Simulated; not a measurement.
# Pb2Ag2Br2O2, PBE: a self-consistent calculation at fixed positions

Program: an electronic-structure code (development build), plane waves with its own PAW datasets. The cell is strained, with displaced atoms. It was generated, and needn't be a real material.

## Input

Lengths are in Å, energies in eV and positions fractional. Keys for the starting density, mixing and convergence are left out.

```yaml
crystal:
  lattice:
    - [4.190024, 0.041275, 0.015971]
    - [0.041275, 3.958604, -0.111222]
    - [0.044411, -0.309276, 11.296542]
  atoms:
    - { symbol: Pb, position: [0.277449, 0.279312, 0.893365] }
    - { symbol: Pb, position: [0.743652, 0.736723, 0.11226] }
    - { symbol: Ag, position: [0.276394, 0.243912, 0.351775] }
    - { symbol: Ag, position: [0.745204, 0.740969, 0.660266] }
    - { symbol: Br, position: [0.250257, 0.268348, 0.60675] }
    - { symbol: Br, position: [0.752722, 0.711456, 0.410749] }
    - { symbol: O, position: [0.749186, 0.214648, 0.994605] }
    - { symbol: O, position: [0.253808, 0.716146, 0.995643] }
kpoints:
  mp_grid: { grid: [4, 5, 2], shift: [0.5, 0.0, 0.5] }
magnetization:
  spin_polarized: false
scf:
  occupations: { method: fermi_dirac }
  lower_state_search: "off"
hamiltonian:
  pseudopotentials: { kind: paw }
  xc: pbe
basis:
  ecutwfc: 420
```

## Result

- Free energy: -45694.1575 eV per cell, -5711.7697 eV per atom (its zero depends on the PAW datasets)
- Energy extrapolated to zero smearing: -45694.1547 eV per cell
- Valence electrons: 92
- k-points at the start of the run: 20
- Spin: not polarised

Electrons near each atom are the smooth valence density's integral over a sphere (radii in Å: Pb 1.40, Ag 1.40, Br 1.40, O 0.95). The spheres may overlap, only waves up to 11 Å⁻¹ are summed, and the values aren't ionic charges.

| Atom | Electrons |
|---|---|
| Pb 1 | 12.08 |
| Pb 2 | 11.88 |
| Ag 3 | 17.82 |
| Ag 4 | 17.82 |
| Br 5 | 6.06 |
| Br 6 | 6.06 |
| O 7 | 5.57 |
| O 8 | 5.64 |

Long-wave Fourier components of the smooth valence density, as its integral over the cell times exp(-iG·r), in electrons:

| h k l | d, Å | Re | Im |
|---|---|---|---|
| 0 0 1 | 11.283 | 0.77 | 1.41 |
| 0 0 2 | 5.641 | 7.34 | 1.08 |
| 1 0 0 | 4.189 | -5.10 | 0.32 |
| 0 1 0 | 3.954 | -4.15 | 0.00 |
| 1 0 1 | 3.938 | -7.41 | 1.21 |
| 1 0 -1 | 3.916 | 7.34 | -0.35 |
| 0 1 -1 | 3.797 | 7.17 | 2.03 |
| 0 0 3 | 3.761 | 31.6 | -2.15 |
| 0 1 1 | 3.668 | -8.19 | -0.74 |
| 1 0 2 | 3.377 | 35.3 | -4.61 |
| 1 0 -2 | 3.350 | -34.4 | 0.97 |
| 0 1 -2 | 3.326 | -35.7 | -1.90 |
| 0 1 2 | 3.156 | 33.3 | -1.56 |
| 1 1 0 | 2.905 | -35.2 | 3.66 |

This state isn't known to be the ground state.
